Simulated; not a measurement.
# FeO3Ba, r2SCAN: a self-consistent calculation at fixed positions

Program: an electronic-structure code (development build), plane waves with its own PAW datasets. The cell is strained, with displaced atoms. It was generated, and needn't be a real material.

## Input

Lengths are in Å, energies in eV and positions fractional. Keys for the starting density, mixing and convergence are left out.

```yaml
crystal:
  lattice:
    - [3.983336, 0.003428, 0.036636]
    - [0.003428, 3.905963, 0.043681]
    - [0.036636, 0.043681, 4.006989]
  atoms:
    - { symbol: Fe, position: [0.476826, 0.511804, 0.516847] }
    - { symbol: O, position: [0.500782, 0.494324, 0.993166] }
    - { symbol: O, position: [0.000762, 0.494458, 0.4998] }
    - { symbol: O, position: [0.508948, 0.993862, 0.506717] }
    - { symbol: Ba, position: [0.005774, 0.00331, 0.026343] }
kpoints:
  mp_grid: { grid: [5, 5, 5], shift: [0.5, 0.0, 0.0] }
magnetization:
  spin_polarized: true
scf:
  occupations: { method: fermi_dirac }
hamiltonian:
  pseudopotentials: { kind: paw }
  xc: r2scan
basis:
  ecutwfc: 500
```

## Result

- Free energy: -12159.1902 eV per cell, -2431.8380 eV per atom (its zero depends on the PAW datasets)
- Energy extrapolated to zero smearing: -12159.1761 eV per cell
- Valence electrons: 44
- k-points at the start of the run: 63
- Spin: collinear
- Total spin moment of the cell: about 4.0 μB

Electrons near each atom are the smooth valence density's integral over a sphere (radii in Å: Fe 1.40, O 0.95, Ba 1.40). The spheres may overlap, only waves up to 11 Å⁻¹ are summed, and the values aren't ionic charges. The spin moments are the program's own, from other spheres that don't overlap.

| Atom | Electrons | Spin moment, μB |
|---|---|---|
| Fe 1 | 16.14 | 3.22 |
| O 2 | 5.67 | 0.14 |
| O 3 | 5.68 | 0.13 |
| O 4 | 5.69 | 0.14 |
| Ba 5 | 7.44 | 0.01 |

Long-wave Fourier components of the smooth valence density, as its integral over the cell times exp(-iG·r), in electrons:

| h k l | d, Å | Re | Im |
|---|---|---|---|
| 0 0 1 | 4.006 | -12.6 | 0.92 |
| 1 0 0 | 3.983 | -12.4 | -1.75 |
| 0 1 0 | 3.905 | -12.5 | 0.68 |
| 1 0 1 | 2.851 | 9.44 | -0.77 |
| 0 1 1 | 2.828 | 9.25 | -2.70 |
| 1 0 -1 | 2.799 | 9.01 | 3.25 |
| 1 1 0 | 2.791 | 9.31 | 0.68 |
| 1 -1 0 | 2.787 | 9.09 | 2.72 |
| 0 1 -1 | 2.766 | 9.23 | 0.59 |
| 1 1 1 | 2.321 | 3.23 | 0.10 |
| 1 -1 -1 | 2.291 | 3.59 | -3.42 |
| 1 -1 1 | 2.284 | 3.10 | -2.00 |
| 1 1 -1 | 2.260 | 3.12 | -1.33 |
| 0 0 2 | 2.003 | 18.1 | -2.03 |

This state isn't known to be the ground state.
